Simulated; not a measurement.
# Te3Sc4, r2SCAN: a self-consistent calculation at fixed positions

Program: an electronic-structure code (development build), plane waves with its own PAW datasets. The cell is a crystal's, with a point defect. It was generated, and needn't be a real material.

## Input

Lengths are in Å, energies in eV and positions fractional. Keys for the starting density, mixing and convergence are left out.

```yaml
crystal:
  lattice:
    - [4.039595, 0.00163, -0.005325]
    - [-2.018386, 3.498914, 0.004932]
    - [-0.017681, 0.008699, 13.354583]
  atoms:
    - { symbol: Te, position: [0.291404, 0.601388, 0.270523] }
    - { symbol: Te, position: [0.955272, 0.951433, 0.993127] }
    - { symbol: Te, position: [0.939783, 0.903279, 0.529362] }
    - { symbol: Sc, position: [0.301771, 0.668723, 0.650304] }
    - { symbol: Sc, position: [0.566141, 0.299494, 0.154591] }
    - { symbol: Sc, position: [0.327311, 0.590599, 0.867769] }
    - { symbol: Sc, position: [0.640098, 0.410595, 0.380784] }
kpoints:
  mp_grid: { grid: [5, 5, 2], shift: [0.0, 0.0, 0.5] }
magnetization:
  spin_polarized: false
scf:
  occupations: { method: fermi_dirac }
  lower_state_search: "off"
hamiltonian:
  pseudopotentials: { kind: paw }
  xc: r2scan
basis:
  ecutwfc: 500
```

## Result

- Free energy: -29550.8282 eV per cell, -4221.5469 eV per atom (its zero depends on the PAW datasets)
- Energy extrapolated to zero smearing: -29550.6964 eV per cell
- Valence electrons: 92
- k-points at the start of the run: 25
- Spin: not polarised

Electrons near each atom are the smooth valence density's integral over a sphere (radii in Å: Te 1.40, Sc 1.40). The spheres may overlap, only waves up to 11 Å⁻¹ are summed, and the values aren't ionic charges.

| Atom | Electrons |
|---|---|
| Te 1 | 14.54 |
| Te 2 | 14.30 |
| Te 3 | 14.39 |
| Sc 4 | 9.49 |
| Sc 5 | 9.61 |
| Sc 6 | 9.42 |
| Sc 7 | 9.84 |

Long-wave Fourier components of the smooth valence density, as its integral over the cell times exp(-iG·r), in electrons:

| h k l | d, Å | Re | Im |
|---|---|---|---|
| 0 0 1 | 13.354 | -2.59 | -11.4 |
| 0 0 2 | 6.677 | 6.86 | 0.82 |
| 0 0 3 | 4.452 | 4.83 | 18.6 |
| 1 0 0 | 3.500 | 0.75 | -7.92 |
| 0 1 0 | 3.500 | -7.37 | 15.0 |
| 1 -1 0 | 3.498 | 12.1 | 5.29 |
| 1 0 -1 | 3.387 | -5.32 | -11.3 |
| 0 1 1 | 3.386 | -6.87 | 3.55 |
| 1 -1 -1 | 3.386 | 11.8 | 1.82 |
| 0 1 -1 | 3.384 | 14.5 | -14.8 |
| 1 0 1 | 3.384 | 4.54 | 6.78 |
| 1 -1 1 | 3.381 | -7.40 | 5.52 |
| 0 0 4 | 3.339 | 3.08 | -1.88 |
| 1 0 -2 | 3.102 | 22.3 | 19.5 |

This state isn't known to be the ground state.
